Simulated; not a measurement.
# Al2Ag2Te4, PBE: a self-consistent calculation at fixed positions

Program: an electronic-structure code (development build), plane waves with its own PAW datasets. The cell is a slab in vacuum. It was generated, and needn't be a real material.

## Input

Lengths are in Å, energies in eV and positions fractional. Keys for the starting density, mixing and convergence are left out.

```yaml
crystal:
  lattice:
    - [7.266572, 0.0, 0.0]
    - [2.708129, -5.886781, 0.0]
    - [0.0, 0.0, 14.619213]
  atoms:
    - { symbol: Al, position: [0.191929, 0.416692, 0.163455] }
    - { symbol: Al, position: [0.585669, 0.722326, 0.076461] }
    - { symbol: Ag, position: [0.438357, 0.806319, 0.340849] }
    - { symbol: Ag, position: [0.798685, 0.132022, 0.25048] }
    - { symbol: Te, position: [0.875484, 0.337649, 0.11255] }
    - { symbol: Te, position: [0.496707, 0.013099, 0.207519] }
    - { symbol: Te, position: [0.122925, 0.679531, 0.304152] }
    - { symbol: Te, position: [0.263116, 0.618434, 0.027476] }
kpoints:
  mp_grid: { grid: [3, 3, 1], shift: [0.0, 0.0, 0.0] }
magnetization:
  spin_polarized: false
scf:
  occupations: { method: fermi_dirac }
  lower_state_search: "off"
hamiltonian:
  pseudopotentials: { kind: paw }
  xc: pbe
basis:
  ecutwfc: 420
```

## Result

- Free energy: -44175.3035 eV per cell, -5521.9129 eV per atom (its zero depends on the PAW datasets)
- Energy extrapolated to zero smearing: -44175.2803 eV per cell
- Valence electrons: 108
- k-points at the start of the run: 5
- Spin: not polarised

Electrons near each atom are the smooth valence density's integral over a sphere (radii in Å: Al 1.40, Ag 1.40, Te 1.40). The spheres may overlap, only waves up to 11 Å⁻¹ are summed, and the values aren't ionic charges.

| Atom | Electrons |
|---|---|
| Al 1 | 2.10 |
| Al 2 | 1.91 |
| Ag 3 | 18.01 |
| Ag 4 | 18.01 |
| Te 5 | 14.20 |
| Te 6 | 14.29 |
| Te 7 | 14.12 |
| Te 8 | 14.12 |

Long-wave Fourier components of the smooth valence density, as its integral over the cell times exp(-iG·r), in electrons:

| h k l | d, Å | Re | Im |
|---|---|---|---|
| 0 0 1 | 14.619 | 19.9 | -80.4 |
| 0 0 2 | 7.310 | -32.5 | -5.05 |
| 1 0 0 | 6.601 | -6.72 | -5.41 |
| 1 0 1 | 6.016 | 11.0 | 6.25 |
| 1 0 -1 | 6.016 | 2.46 | -5.73 |
| 0 1 0 | 5.887 | 5.63 | 13.1 |
| 1 1 0 | 5.745 | 17.9 | -0.28 |
| 0 1 1 | 5.461 | -8.23 | -27.1 |
| 0 1 -1 | 5.461 | -19.2 | 4.30 |
| 1 1 1 | 5.347 | 4.80 | -5.89 |
| 1 1 -1 | 5.347 | 6.55 | 12.1 |
| 1 0 2 | 4.899 | 19.7 | -24.3 |
| 1 0 -2 | 4.899 | -10.2 | -6.05 |
| 0 0 3 | 4.873 | 20.8 | 10.7 |

This state isn't known to be the ground state.
